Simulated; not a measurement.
# Bi4Cm4, PBE: a self-consistent calculation at fixed positions

Program: an electronic-structure code (development build), plane waves with its own PAW datasets. The cell is strained, with displaced atoms. It was generated, and needn't be a real material.

## Input

Lengths are in Å, energies in eV and positions fractional. Keys for the starting density, mixing and convergence are left out.

```yaml
crystal:
  lattice:
    - [-3.246615, 6.294709, 3.22798]
    - [3.115083, -3.118962, 6.267644]
    - [3.257807, 3.174698, -0.043494]
  atoms:
    - { symbol: Bi, position: [0.014636, 0.991369, 0.987269], spin: 0.6 }
    - { symbol: Bi, position: [0.006427, 0.487068, 0.506245], spin: 0.6 }
    - { symbol: Bi, position: [0.513558, 0.761804, 0.731621], spin: 0.6 }
    - { symbol: Bi, position: [0.483011, 0.255556, 0.26246], spin: 0.6 }
    - { symbol: Cm, position: [0.243507, 0.382378, 0.884581], spin: -1.0 }
    - { symbol: Cm, position: [0.250895, 0.871038, 0.373883], spin: 1.0 }
    - { symbol: Cm, position: [0.750062, 0.124115, 0.616733], spin: 1.0 }
    - { symbol: Cm, position: [0.751867, 0.619327, 0.129487], spin: -1.0 }
kpoints:
  mp_grid: { grid: [3, 3, 4], shift: [0.5, 0.5, 0.5] }
magnetization:
  spin_polarized: true
scf:
  occupations: { method: gaussian, width: 0.0201 }
  lower_state_search: "off"
hamiltonian:
  pseudopotentials: { kind: paw }
  xc: pbe
basis:
  ecutwfc: 420
```

## Result

- Free energy: -114368.9693 eV per cell, -14296.1212 eV per atom (its zero depends on the PAW datasets)
- Valence electrons: 132
- Spin: collinear
- Total spin moment of the cell: about 0.0 μB

Electrons near each atom are the smooth valence density's integral over a sphere (radii in Å: Bi 1.40, Cm 1.40). The spheres may overlap, only waves up to 11 Å⁻¹ are summed, and the values aren't ionic charges. The spin moments are the program's own, from other spheres that don't overlap.

| Atom | Electrons | Spin moment, μB |
|---|---|---|
| Bi 1 | 13.08 | -0.02 |
| Bi 2 | 13.12 | 0.02 |
| Bi 3 | 13.09 | 0.00 |
| Bi 4 | 13.08 | 0.00 |
| Cm 5 | 15.36 | -6.69 |
| Cm 6 | 15.34 | 6.72 |
| Cm 7 | 15.31 | 6.71 |
| Cm 8 | 15.31 | -6.76 |

Long-wave Fourier components of the smooth valence density, as its integral over the cell times exp(-iG·r), in electrons:

| h k l | d, Å | Re | Im |
|---|---|---|---|
| 0 1 0 | 7.557 | -0.56 | 0.07 |
| 1 0 0 | 7.409 | 0.80 | -2.06 |
| 1 -1 0 | 5.790 | 0.18 | 0.58 |
| 1 1 0 | 4.902 | -2.26 | -0.73 |
| 0 0 1 | 4.386 | -2.27 | -0.10 |
| 1 0 1 | 4.308 | 0.71 | -0.28 |
| 0 1 1 | 3.867 | -1.68 | 2.52 |
| 1 -1 1 | 3.832 | -0.46 | -3.88 |
| 0 2 0 | 3.779 | 1.41 | 4.82 |
| 0 1 -1 | 3.725 | -7.33 | -1.07 |
| 2 0 0 | 3.705 | -7.59 | -2.69 |
| 1 1 1 | 3.659 | -7.06 | -0.21 |
| 1 -2 0 | 3.616 | -7.43 | -1.36 |
| 2 -1 0 | 3.567 | -1.73 | -0.02 |

A later search on this cell and these settings reached a state 1.1 meV per atom lower, so the state above isn't the ground state. An open f shell has many self-consistent states, and a run often ends in a higher one.
